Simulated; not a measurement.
# CdGa2Se4, r2SCAN: a self-consistent calculation at fixed positions

Program: an electronic-structure code (development build), plane waves with its own PAW datasets. The cell is a known structure type with other elements put in, at an estimated volume. It was generated, and needn't be a real material.

## Input

Lengths are in Å, energies in eV and positions fractional. Keys for the starting density, mixing and convergence are left out.

```yaml
crystal:
  lattice:
    - [0.0, 5.730232, 0.0]
    - [5.730232, 0.0, 0.0]
    - [2.865116, 2.865116, -5.553425]
  atoms:
    - { symbol: Cd, position: [0.0, 0.0, 0.0] }
    - { symbol: Ga, position: [0.75, 0.25, 0.5] }
    - { symbol: Ga, position: [0.5, 0.5, 0.0] }
    - { symbol: Se, position: [0.395, 0.405, 0.73] }
    - { symbol: Se, position: [0.595, 0.125, 0.27] }
    - { symbol: Se, position: [0.875, 0.865, 0.73] }
    - { symbol: Se, position: [0.135, 0.605, 0.27] }
kpoints:
  mp_grid: { grid: [4, 4, 3], shift: [0.0, 0.0, 0.0] }
magnetization:
  spin_polarized: false
scf:
  occupations: { method: gaussian, width: 0.0202 }
  lower_state_search: "off"
hamiltonian:
  pseudopotentials: { kind: paw }
  xc: r2scan
basis:
  ecutwfc: 500
```

## Result

- Free energy: -37766.4436 eV per cell, -5395.2062 eV per atom (its zero depends on the PAW datasets)
- Energy extrapolated to zero smearing: -37766.4436 eV per cell
- Valence electrons: 110
- k-points at the start of the run: 26
- Spin: not polarised

Electrons near each atom are the smooth valence density's integral over a sphere (radii in Å: Cd 1.40, Ga 1.40, Se 1.40). The spheres may overlap, only waves up to 11 Å⁻¹ are summed, and the values aren't ionic charges.

| Atom | Electrons |
|---|---|
| Cd 1 | 18.78 |
| Ga 2 | 12.07 |
| Ga 3 | 12.10 |
| Se 4 | 15.10 |
| Se 5 | 15.10 |
| Se 6 | 15.10 |
| Se 7 | 15.10 |

Long-wave Fourier components of the smooth valence density, as its integral over the cell times exp(-iG·r), in electrons:

| h k l | d, Å | Re | Im |
|---|---|---|---|
| 0 0 1 | 5.553 | 10.3 | 0.00 |
| 0 1 0 | 5.092 | 2.53 | -9.74 |
| 0 1 1 | 5.092 | 2.53 | 9.74 |
| 1 0 0 | 5.092 | 2.53 | 9.74 |
| 1 0 1 | 5.092 | 2.53 | -9.74 |
| 1 1 1 | 4.052 | 16.1 | 0.00 |
| 1 -1 0 | 4.052 | 16.1 | 0.00 |
| 1 1 0 | 3.273 | 33.0 | 45.3 |
| 1 1 2 | 3.273 | 33.0 | -45.3 |
| 1 -1 1 | 3.273 | 33.0 | 45.3 |
| 1 -1 -1 | 3.273 | 33.0 | -45.3 |
| 0 1 2 | 3.110 | 8.09 | -9.81 |
| 0 1 -1 | 3.110 | 8.09 | 9.81 |
| 1 0 2 | 3.110 | 8.09 | 9.81 |

This state isn't known to be the ground state.
